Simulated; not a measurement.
# O4TbBi2I, a composed functional: a self-consistent calculation at fixed positions

Program: an electronic-structure code (development build), plane waves with its own PAW datasets. The cell is strained, with displaced atoms. It was generated, and needn't be a real material.

## Input

Lengths are in Å, energies in eV and positions fractional. Keys for the starting density, mixing and convergence are left out.

```yaml
crystal:
  lattice:
    - [3.828238, -0.005715, 0.008248]
    - [-0.005715, 3.798669, -0.01043]
    - [0.020177, -0.025514, 9.22315]
  atoms:
    - { symbol: O, position: [0.503422, 0.992908, 0.849244] }
    - { symbol: O, position: [0.006499, 0.512313, 0.849944] }
    - { symbol: O, position: [0.484543, 0.985962, 0.154102] }
    - { symbol: O, position: [0.007384, 0.496459, 0.14601] }
    - { symbol: Tb, position: [0.996276, 0.989879, 0.006104] }
    - { symbol: Bi, position: [0.50506, 0.523249, 0.74652] }
    - { symbol: Bi, position: [0.517682, 0.495987, 0.264246] }
    - { symbol: I, position: [0.996082, 0.972138, 0.50694] }
kpoints:
  mp_grid: { grid: [5, 5, 2], shift: [0.5, 0.0, 0.5] }
magnetization:
  spin_polarized: false
scf:
  occupations: { method: methfessel_paxton, width: 0.2362 }
hamiltonian:
  pseudopotentials: { kind: paw }
  xc: { exchange: r2scan, correlation: pbe }
basis:
  ecutwfc: 500
```

## Result

- Free energy: -44576.4312 eV per cell, -5572.0539 eV per atom (its zero depends on the PAW datasets)
- Energy extrapolated to zero smearing: -44576.4312 eV per cell
- Valence electrons: 90
- k-points at the start of the run: 25
- Spin: not polarised

Electrons near each atom are the smooth valence density's integral over a sphere (radii in Å: O 0.95, Tb 1.40, Bi 1.40, I 1.40). The spheres may overlap, only waves up to 11 Å⁻¹ are summed, and the values aren't ionic charges.

| Atom | Electrons |
|---|---|
| O 1 | 5.84 |
| O 2 | 5.83 |
| O 3 | 5.82 |
| O 4 | 5.81 |
| Tb 5 | 16.88 |
| Bi 6 | 12.98 |
| Bi 7 | 12.83 |
| I 8 | 15.19 |

Long-wave Fourier components of the smooth valence density, as its integral over the cell times exp(-iG·r), in electrons:

| h k l | d, Å | Re | Im |
|---|---|---|---|
| 0 0 1 | 9.223 | 13.9 | 0.11 |
| 0 0 2 | 4.612 | -0.24 | -0.84 |
| 1 0 0 | 3.828 | 6.47 | 1.16 |
| 0 1 0 | 3.799 | 6.27 | 5.06 |
| 1 0 1 | 3.541 | 3.05 | -0.53 |
| 1 0 -1 | 3.530 | 2.65 | -0.57 |
| 0 1 -1 | 3.519 | 4.33 | -0.56 |
| 0 1 1 | 3.506 | 0.74 | -0.72 |
| 0 0 3 | 3.074 | -13.4 | -0.36 |
| 1 0 2 | 2.952 | 36.5 | -3.22 |
| 0 1 -2 | 2.940 | 35.8 | 3.86 |
| 1 0 -2 | 2.939 | 37.6 | 2.56 |
| 0 1 2 | 2.924 | 35.7 | -1.29 |
| 1 -1 0 | 2.700 | 16.5 | -1.60 |

This state isn't known to be the ground state.
